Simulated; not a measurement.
# Ca3NiO, PBE with spin-orbit coupling: a self-consistent calculation at fixed positions

Program: an electronic-structure code (development build), plane waves with its own PAW datasets. The cell is a known structure type with other elements put in, at an estimated volume. It was generated, and needn't be a real material.

## Input

Lengths are in Å, energies in eV and positions fractional. Keys for the starting density, mixing and convergence are left out.

```yaml
crystal:
  lattice:
    - [4.636529, 0.0, 0.0]
    - [0.0, 4.636529, 0.0]
    - [0.0, 0.0, 4.636529]
  atoms:
    - { symbol: Ca, position: [0.0, 0.5, 0.5] }
    - { symbol: Ca, position: [0.5, 0.0, 0.5] }
    - { symbol: Ca, position: [0.5, 0.5, 0.0] }
    - { symbol: Ni, position: [0.0, 0.0, 0.0], spin: 2, spin_axis: [0.0, 0.0, 1.0] }
    - { symbol: O, position: [0.5, 0.5, 0.5] }
kpoints:
  mp_grid: { grid: [4, 4, 4], shift: [0.0, 0.0, 0.0] }
magnetization:
  noncollinear: true
  spin_orbit: true
scf:
  occupations: { method: fermi_dirac }
hamiltonian:
  pseudopotentials: { kind: paw_fr }
  xc: pbe
basis:
  ecutwfc: 420
```

## Result

- Free energy: -11860.9538 eV per cell, -2372.1908 eV per atom (its zero depends on the PAW datasets)
- Energy extrapolated to zero smearing: -11860.8961 eV per cell
- Valence electrons: 54
- k-points at the start of the run: 18
- Spin: spinor wavefunctions, with every site's spin moment under 0.01 μB

Electrons near each atom are the smooth valence density's integral over a sphere (radii in Å: Ca 1.40, Ni 1.38, O 0.95). The spheres may overlap, only waves up to 11 Å⁻¹ are summed, and the values aren't ionic charges.

| Atom | Electrons |
|---|---|
| Ca 1 | 8.60 |
| Ca 2 | 8.60 |
| Ca 3 | 8.60 |
| Ni 4 | 17.25 |
| O 5 | 5.70 |

Long-wave Fourier components of the smooth valence density, as its integral over the cell times exp(-iG·r), in electrons:

| h k l | d, Å | Re | Im |
|---|---|---|---|
| 0 0 1 | 4.636 | 3.13 | 0.00 |
| 0 1 0 | 4.636 | 3.13 | 0.00 |
| 1 0 0 | 4.636 | 3.13 | 0.00 |
| 0 1 1 | 3.279 | 12.9 | 0.00 |
| 0 1 -1 | 3.279 | 12.9 | 0.00 |
| 1 0 1 | 3.279 | 12.9 | 0.00 |
| 1 0 -1 | 3.279 | 12.9 | 0.00 |
| 1 1 0 | 3.279 | 12.9 | 0.00 |
| 1 -1 0 | 3.279 | 12.9 | 0.00 |
| 1 1 1 | 2.677 | 23.8 | 0.00 |
| 1 1 -1 | 2.677 | 23.8 | 0.00 |
| 1 -1 1 | 2.677 | 23.8 | 0.00 |
| 1 -1 -1 | 2.677 | 23.8 | 0.00 |
| 0 0 2 | 2.318 | 28.6 | 0.00 |

This state isn't known to be the ground state.
